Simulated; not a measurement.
# BrYO4Bi2B, r2SCAN: a self-consistent calculation at fixed positions

Program: an electronic-structure code (development build), plane waves with its own PAW datasets. The cell is a crystal's, with a point defect. It was generated, and needn't be a real material.

## Input

Lengths are in Å, energies in eV and positions fractional. Keys for the starting density, mixing and convergence are left out.

```yaml
crystal:
  lattice:
    - [3.725971, -0.05164, -0.044531]
    - [-0.05164, 3.835257, 0.011974]
    - [-0.105272, 0.028307, 9.006978]
  atoms:
    - { symbol: Br, position: [0.008263, 0.997664, 0.487593] }
    - { symbol: "Y", position: [0.991354, 0.985409, 0.001767] }
    - { symbol: O, position: [0.500151, 0.002664, 0.85564] }
    - { symbol: O, position: [0.987905, 0.516929, 0.864578] }
    - { symbol: O, position: [0.494349, 0.993228, 0.161438] }
    - { symbol: O, position: [0.994323, 0.504759, 0.151207] }
    - { symbol: Bi, position: [0.511686, 0.518038, 0.72522] }
    - { symbol: Bi, position: [0.504274, 0.502292, 0.274414] }
    - { symbol: B, position: [0.484707, 0.128207, 0.468205] }
kpoints:
  mp_grid: { grid: [5, 5, 2], shift: [0.5, 0.5, 0.0] }
magnetization:
  spin_polarized: false
scf:
  occupations: { method: methfessel_paxton, width: 0.0106 }
  lower_state_search: "off"
hamiltonian:
  pseudopotentials: { kind: paw }
  xc: r2scan
basis:
  ecutwfc: 500
```

## Result

- Free energy: -33904.5286 eV per cell, -3767.1698 eV per atom (its zero depends on the PAW datasets)
- Energy extrapolated to zero smearing: -33904.5286 eV per cell
- Valence electrons: 75
- k-points at the start of the run: 26
- Spin: not polarised

Electrons near each atom are the smooth valence density's integral over a sphere (radii in Å: Br 1.40, Y 1.40, O 0.95, Bi 1.40, B 1.15). The spheres may overlap, only waves up to 11 Å⁻¹ are summed, and the values aren't ionic charges.

| Atom | Electrons |
|---|---|
| Br 1 | 6.56 |
| Y 2 | 9.08 |
| O 3 | 5.77 |
| O 4 | 5.77 |
| O 5 | 5.79 |
| O 6 | 5.78 |
| Bi 7 | 12.79 |
| Bi 8 | 13.03 |
| B 9 | 3.16 |

Long-wave Fourier components of the smooth valence density, as its integral over the cell times exp(-iG·r), in electrons:

| h k l | d, Å | Re | Im |
|---|---|---|---|
| 0 0 1 | 9.005 | 10.7 | -1.88 |
| 0 0 2 | 4.503 | -12.6 | 1.99 |
| 0 1 0 | 3.834 | -7.33 | 1.39 |
| 1 0 0 | 3.724 | -10.6 | 1.31 |
| 0 1 1 | 3.535 | 2.83 | 1.54 |
| 0 1 -1 | 3.520 | 5.10 | 2.56 |
| 1 0 -1 | 3.470 | 8.47 | 0.78 |
| 1 0 1 | 3.413 | 6.95 | 0.81 |
| 0 0 3 | 3.002 | -8.36 | 1.09 |
| 0 1 2 | 2.928 | 22.5 | -0.71 |
| 0 1 -2 | 2.911 | 21.4 | -2.34 |
| 1 0 -2 | 2.903 | 22.0 | -0.36 |
| 1 0 2 | 2.837 | 21.1 | -1.01 |
| 1 -1 0 | 2.708 | 3.34 | -2.21 |

This state isn't known to be the ground state.
